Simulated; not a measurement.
# VN, a composed functional: a self-consistent calculation at fixed positions

Program: an electronic-structure code (development build), plane waves with its own PAW datasets. The cell matches entry 1011318 of the Crystallography Open Database, at 0.933 times its volume per atom.

## Input

Lengths are in Å, energies in eV and positions fractional. Keys for the starting density, mixing and convergence are left out.

```yaml
crystal:
  lattice:
    - [0.0, 2.091264, 2.091264]
    - [2.091264, 0.0, 2.091264]
    - [2.091264, 2.091264, 0.0]
  atoms:
    - { symbol: V, position: [0.0, 0.0, 0.0], spin: 2.0 }
    - { symbol: "N", position: [0.5, 0.5, 0.5] }
kpoints:
  mp_grid: { grid: [7, 7, 7], shift: [0, 0, 0] }
magnetization:
  spin_polarized: true
scf:
  occupations: { method: fermi_dirac, width: 0.0238 }
hamiltonian:
  pseudopotentials: { kind: paw }
  xc: { exchange: pbe, correlation: pbe, exx: { coeff: 0.209 } }
basis:
  ecutwfc: 420
```

## Result

- Free energy: -3297.3678 eV per cell, -1648.6839 eV per atom (its zero depends on the PAW datasets)
- Energy extrapolated to zero smearing: -3297.3677 eV per cell
- Valence electrons: 18
- k-points at the start of the run: 20
- Spin: collinear
- Total spin moment of the cell: about 1.7 μB

Electrons near each atom are the smooth valence density's integral over a sphere (radii in Å: V 1.40, N 1.02). The spheres may overlap, only waves up to 11 Å⁻¹ are summed, and the values aren't ionic charges. The spin moments are the program's own, from other spheres that don't overlap.

| Atom | Electrons | Spin moment, μB |
|---|---|---|
| V 1 | 12.83 | 1.39 |
| N 2 | 5.08 | 0.01 |

Long-wave Fourier components of the smooth valence density, as its integral over the cell times exp(-iG·r), in electrons:

| h k l | d, Å | Re | Im |
|---|---|---|---|
| 0 0 1 | 2.415 | 4.16 | 0.00 |
| 0 1 0 | 2.415 | 4.17 | 0.00 |
| 1 0 0 | 2.415 | 4.16 | 0.00 |
| 1 1 1 | 2.415 | 4.21 | 0.00 |
| 0 1 1 | 2.091 | 8.27 | 0.00 |
| 1 0 1 | 2.091 | 8.23 | 0.00 |
| 1 1 0 | 2.091 | 8.27 | 0.00 |
| 0 1 -1 | 1.479 | 4.54 | 0.00 |
| 1 0 -1 | 1.479 | 4.54 | 0.00 |
| 1 1 2 | 1.479 | 4.70 | 0.00 |
| 1 2 1 | 1.479 | 4.72 | 0.00 |
| 1 -1 0 | 1.479 | 4.54 | 0.00 |
| 2 1 1 | 1.479 | 4.70 | 0.00 |
| 0 1 2 | 1.261 | 2.07 | 0.00 |

This state isn't known to be the ground state.
